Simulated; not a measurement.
# Cu6Si, a composed functional: a self-consistent calculation at fixed positions

Program: an electronic-structure code (development build), plane waves with its own PAW datasets. The cell is a known structure type with other elements put in, at an estimated volume. It was generated, and needn't be a real material.

## Input

Lengths are in Å, energies in eV and positions fractional. Keys for the starting density, mixing and convergence are left out.

```yaml
crystal:
  lattice:
    - [4.937978, 0.0, 0.0]
    - [0.0, 4.937978, 0.0]
    - [0.0, 0.0, 4.937978]
  atoms:
    - { symbol: Cu, position: [0.21, 0.5, 0.5] }
    - { symbol: Cu, position: [0.5, 0.21, 0.5] }
    - { symbol: Cu, position: [0.79, 0.5, 0.5] }
    - { symbol: Cu, position: [0.5, 0.79, 0.5] }
    - { symbol: Cu, position: [0.5, 0.5, 0.21] }
    - { symbol: Cu, position: [0.5, 0.5, 0.79] }
    - { symbol: Si, position: [0.0, 0.0, 0.0] }
kpoints:
  mp_grid: { grid: [4, 4, 4], shift: [0.5, 0.5, 0.5] }
magnetization:
  spin_polarized: false
scf:
  occupations: { method: fermi_dirac }
  lower_state_search: "off"
hamiltonian:
  pseudopotentials: { kind: paw }
  xc: { exchange: r2scan, correlation: pbesol }
basis:
  ecutwfc: 500
```

## Result

- Free energy: -40441.5955 eV per cell, -5777.3708 eV per atom (its zero depends on the PAW datasets)
- Energy extrapolated to zero smearing: -40441.5388 eV per cell
- Valence electrons: 118
- k-points at the start of the run: 4
- Spin: not polarised

Electrons near each atom are the smooth valence density's integral over a sphere (radii in Å: Cu 1.40, Si 1.40). The spheres may overlap, only waves up to 11 Å⁻¹ are summed, and the values aren't ionic charges.

| Atom | Electrons |
|---|---|
| Cu 1 | 20.18 |
| Cu 2 | 20.18 |
| Cu 3 | 20.18 |
| Cu 4 | 20.18 |
| Cu 5 | 20.18 |
| Cu 6 | 20.18 |
| Si 7 | 2.53 |

Long-wave Fourier components of the smooth valence density, as its integral over the cell times exp(-iG·r), in electrons:

| h k l | d, Å | Re | Im |
|---|---|---|---|
| 0 0 1 | 4.938 | -57.3 | 0.00 |
| 0 1 0 | 4.938 | -57.3 | 0.00 |
| 1 0 0 | 4.938 | -57.3 | 0.00 |
| 0 1 1 | 3.492 | 17.0 | 0.00 |
| 0 1 -1 | 3.492 | 17.0 | 0.00 |
| 1 0 1 | 3.492 | 17.0 | 0.00 |
| 1 0 -1 | 3.492 | 17.0 | 0.00 |
| 1 1 0 | 3.492 | 17.0 | 0.00 |
| 1 -1 0 | 3.492 | 17.0 | 0.00 |
| 1 1 1 | 2.851 | 21.7 | 0.00 |
| 1 1 -1 | 2.851 | 21.7 | 0.00 |
| 1 -1 1 | 2.851 | 21.7 | 0.00 |
| 1 -1 -1 | 2.851 | 21.7 | 0.00 |
| 0 0 2 | 2.469 | 30.0 | 0.00 |

This state isn't known to be the ground state.
